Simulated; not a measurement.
# YPd3Si, PBE: a self-consistent calculation at fixed positions

Program: an electronic-structure code (development build), plane waves with its own PAW datasets. The cell is a known structure type with other elements put in, then strained and with its atoms displaced. It was generated, and needn't be a real material.

## Input

Lengths are in Å, energies in eV and positions fractional. Keys for the starting density, mixing and convergence are left out.

```yaml
crystal:
  lattice:
    - [4.503359, -0.000898, 0.021517]
    - [-0.000898, 4.176428, -0.0025]
    - [0.021517, -0.0025, 4.348823]
  atoms:
    - { symbol: "Y", position: [0.018575, 0.98109, 0.999589] }
    - { symbol: Pd, position: [0.034939, 0.50905, 0.49711] }
    - { symbol: Pd, position: [0.459938, 0.999111, 0.49458] }
    - { symbol: Pd, position: [0.49139, 0.477515, 0.009171] }
    - { symbol: Si, position: [0.504114, 0.489599, 0.527543] }
kpoints:
  mp_grid: { grid: [4, 4, 4], shift: [0.5, 0.5, 0.0] }
magnetization:
  spin_polarized: false
scf:
  occupations: { method: fermi_dirac }
  lower_state_search: "off"
hamiltonian:
  pseudopotentials: { kind: paw }
  xc: pbe
basis:
  ecutwfc: 420
```

## Result

- Free energy: -25404.5253 eV per cell, -5080.9051 eV per atom (its zero depends on the PAW datasets)
- Energy extrapolated to zero smearing: -25404.4758 eV per cell
- Valence electrons: 69
- k-points at the start of the run: 32
- Spin: not polarised

Electrons near each atom are the smooth valence density's integral over a sphere (radii in Å: Y 1.40, Pd 1.40, Si 1.40). The spheres may overlap, only waves up to 11 Å⁻¹ are summed, and the values aren't ionic charges.

| Atom | Electrons |
|---|---|
| Y 1 | 8.84 |
| Pd 2 | 17.68 |
| Pd 3 | 17.86 |
| Pd 4 | 17.74 |
| Si 5 | 5.53 |

Long-wave Fourier components of the smooth valence density, as its integral over the cell times exp(-iG·r), in electrons:

| h k l | d, Å | Re | Im |
|---|---|---|---|
| 1 0 0 | 4.503 | -9.42 | -8.50 |
| 0 0 1 | 4.349 | -9.35 | -1.17 |
| 0 1 0 | 4.176 | -9.12 | -0.41 |
| 1 0 1 | 3.143 | -5.68 | 4.97 |
| 1 0 -1 | 3.113 | -5.30 | 3.65 |
| 1 -1 0 | 3.063 | -5.06 | -3.38 |
| 1 1 0 | 3.062 | -4.76 | 2.59 |
| 0 1 -1 | 3.014 | -5.26 | -1.96 |
| 0 1 1 | 3.010 | -5.39 | -1.40 |
| 1 -1 1 | 2.513 | 32.5 | -0.93 |
| 1 1 1 | 2.510 | 32.3 | 1.73 |
| 1 1 -1 | 2.497 | 32.0 | 1.59 |
| 1 -1 -1 | 2.495 | 32.4 | -1.04 |
| 2 0 0 | 2.252 | 27.8 | 0.60 |

This state isn't known to be the ground state.
